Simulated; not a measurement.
# Nd4Sb4Pd4, PBE: a self-consistent calculation at fixed positions

Program: an electronic-structure code (development build), plane waves with its own PAW datasets. The cell is a known structure type with other elements put in, then strained and with its atoms displaced. It was generated, and needn't be a real material.

## Input

Lengths are in Å, energies in eV and positions fractional. Keys for the starting density, mixing and convergence are left out.

```yaml
crystal:
  lattice:
    - [2.289244, 4.0086, 0.028132]
    - [-4.543118, -0.020427, -0.027782]
    - [0.099952, 0.059159, 17.040099]
  atoms:
    - { symbol: Nd, position: [0.048952, 0.065814, 0.003566] }
    - { symbol: Nd, position: [0.011403, 0.022671, 0.50865] }
    - { symbol: Sb, position: [0.665334, 0.376162, 0.114964] }
    - { symbol: Sb, position: [0.273959, 0.613572, 0.615443] }
    - { symbol: Sb, position: [0.654847, 0.362067, 0.389458] }
    - { symbol: Sb, position: [0.34802, 0.647161, 0.889708] }
    - { symbol: Pd, position: [0.604076, 0.232742, 0.670007] }
    - { symbol: Pd, position: [0.322357, 0.663521, 0.150906] }
    - { symbol: Pd, position: [0.638792, 0.347172, 0.837196] }
    - { symbol: Pd, position: [0.324141, 0.61905, 0.35097] }
    - { symbol: Nd, position: [0.982475, 0.024833, 0.254053] }
    - { symbol: Nd, position: [0.053786, 0.010442, 0.754452] }
kpoints:
  mp_grid: { grid: [5, 5, 1], shift: [0.0, 0.0, 0.5] }
magnetization:
  spin_polarized: false
scf:
  occupations: { method: fermi_dirac }
  lower_state_search: "off"
hamiltonian:
  pseudopotentials: { kind: paw }
  xc: pbe
basis:
  ecutwfc: 420
```

## Result

- Free energy: -83157.1630 eV per cell, -6929.7636 eV per atom (its zero depends on the PAW datasets)
- Energy extrapolated to zero smearing: -83155.8504 eV per cell
- Valence electrons: 188
- k-points at the start of the run: 13
- Spin: not polarised

Electrons near each atom are the smooth valence density's integral over a sphere (radii in Å: Nd 1.40, Sb 1.40, Pd 1.40). The spheres may overlap, only waves up to 11 Å⁻¹ are summed, and the values aren't ionic charges.

| Atom | Electrons |
|---|---|
| Nd 1 | 11.48 |
| Nd 2 | 11.49 |
| Sb 3 | 13.25 |
| Sb 4 | 13.25 |
| Sb 5 | 13.28 |
| Sb 6 | 13.26 |
| Pd 7 | 17.37 |
| Pd 8 | 17.33 |
| Pd 9 | 17.39 |
| Pd 10 | 17.38 |
| Nd 11 | 11.46 |
| Nd 12 | 11.60 |

Long-wave Fourier components of the smooth valence density, as its integral over the cell times exp(-iG·r), in electrons:

| h k l | d, Å | Re | Im |
|---|---|---|---|
| 0 0 1 | 17.039 | 0.62 | 2.45 |
| 0 0 2 | 8.519 | -19.0 | 0.05 |
| 0 0 3 | 5.680 | 0.02 | -8.67 |
| 0 0 4 | 4.260 | -44.1 | -0.37 |
| 1 0 0 | 3.998 | -18.2 | -12.5 |
| 1 -1 0 | 3.965 | -5.17 | 1.61 |
| 0 1 0 | 3.935 | -19.6 | -10.7 |
| 1 0 1 | 3.898 | -10.8 | -4.20 |
| 1 0 -1 | 3.886 | 5.59 | 5.76 |
| 1 -1 1 | 3.874 | 21.4 | -6.12 |
| 1 -1 -1 | 3.850 | -16.1 | 2.43 |
| 0 1 -1 | 3.840 | -20.5 | -7.03 |
| 0 1 1 | 3.828 | 14.8 | 10.7 |
| 1 0 2 | 3.629 | 6.57 | -7.07 |

This state isn't known to be the ground state.
